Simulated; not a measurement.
# Os2Mo5, a composed functional: a self-consistent calculation at fixed positions

Program: an electronic-structure code (development build), plane waves with its own PAW datasets. The cell is a crystal's, with a point defect. It was generated, and needn't be a real material.

## Input

Lengths are in Å, energies in eV and positions fractional. Keys for the starting density, mixing and convergence are left out.

```yaml
crystal:
  lattice:
    - [5.005556, 0.006688, -0.062025]
    - [0.006688, 5.001676, -0.051326]
    - [-0.062025, -0.051326, 4.979871]
  atoms:
    - { symbol: Os, position: [0.017753, 0.991652, 0.99083] }
    - { symbol: Os, position: [0.50368, 0.50121, 0.482966] }
    - { symbol: Mo, position: [0.261328, 0.987816, 0.496491] }
    - { symbol: Mo, position: [0.50252, 0.749383, 0.997711] }
    - { symbol: Mo, position: [0.748813, 0.006872, 0.515182] }
    - { symbol: Mo, position: [0.510946, 0.237772, 0.002599] }
    - { symbol: Mo, position: [0.999441, 0.503951, 0.251432] }
kpoints:
  mp_grid: { grid: [2, 2, 2], shift: [0, 0, 0] }
magnetization:
  spin_polarized: false
scf:
  occupations: { method: fermi_dirac, width: 0.0722 }
hamiltonian:
  pseudopotentials: { kind: paw }
  xc: { exchange: pbe, correlation: pbe, exx: { coeff: 0.311 } }
basis:
  ecutwfc: 420
```

## Result

The hybrid ran on the mesh above. Its free energy and density were then corrected to a 4×4×4 mesh, by adding the change that a PBE run showed between the two meshes.

- Free energy: -47551.2086 eV per cell, -6793.0298 eV per atom (its zero depends on the PAW datasets)
- Valence electrons: 102
- k-points at the start of the run: 8
- Spin: not polarised

Electrons near each atom are the smooth valence density's integral over a sphere (radii in Å: Os 1.40, Mo 1.40). The spheres may overlap, only waves up to 11 Å⁻¹ are summed, and the values aren't ionic charges.

| Atom | Electrons |
|---|---|
| Os 1 | 14.86 |
| Os 2 | 14.89 |
| Mo 3 | 12.80 |
| Mo 4 | 12.81 |
| Mo 5 | 12.78 |
| Mo 6 | 12.79 |
| Mo 7 | 12.34 |

Long-wave Fourier components of the smooth valence density, as its integral over the cell times exp(-iG·r), in electrons:

| h k l | d, Å | Re | Im |
|---|---|---|---|
| 1 0 0 | 5.004 | -12.0 | -0.13 |
| 0 1 0 | 5.001 | 11.8 | 1.46 |
| 0 0 1 | 4.978 | 0.02 | -10.7 |
| 1 0 -1 | 3.574 | 4.59 | 6.42 |
| 0 1 -1 | 3.565 | 3.89 | -11.1 |
| 1 1 0 | 3.541 | 12.2 | -0.76 |
| 1 -1 0 | 3.533 | 9.01 | -1.94 |
| 0 1 1 | 3.492 | 3.79 | 11.2 |
| 1 0 1 | 3.486 | 2.70 | -7.57 |
| 1 1 -1 | 2.930 | 0.13 | -7.07 |
| 1 -1 -1 | 2.885 | 1.76 | -7.93 |
| 1 -1 1 | 2.877 | -0.72 | 5.44 |
| 1 1 1 | 2.843 | -0.84 | 6.37 |
| 2 0 0 | 2.502 | 20.5 | -2.19 |

This state isn't known to be the ground state.
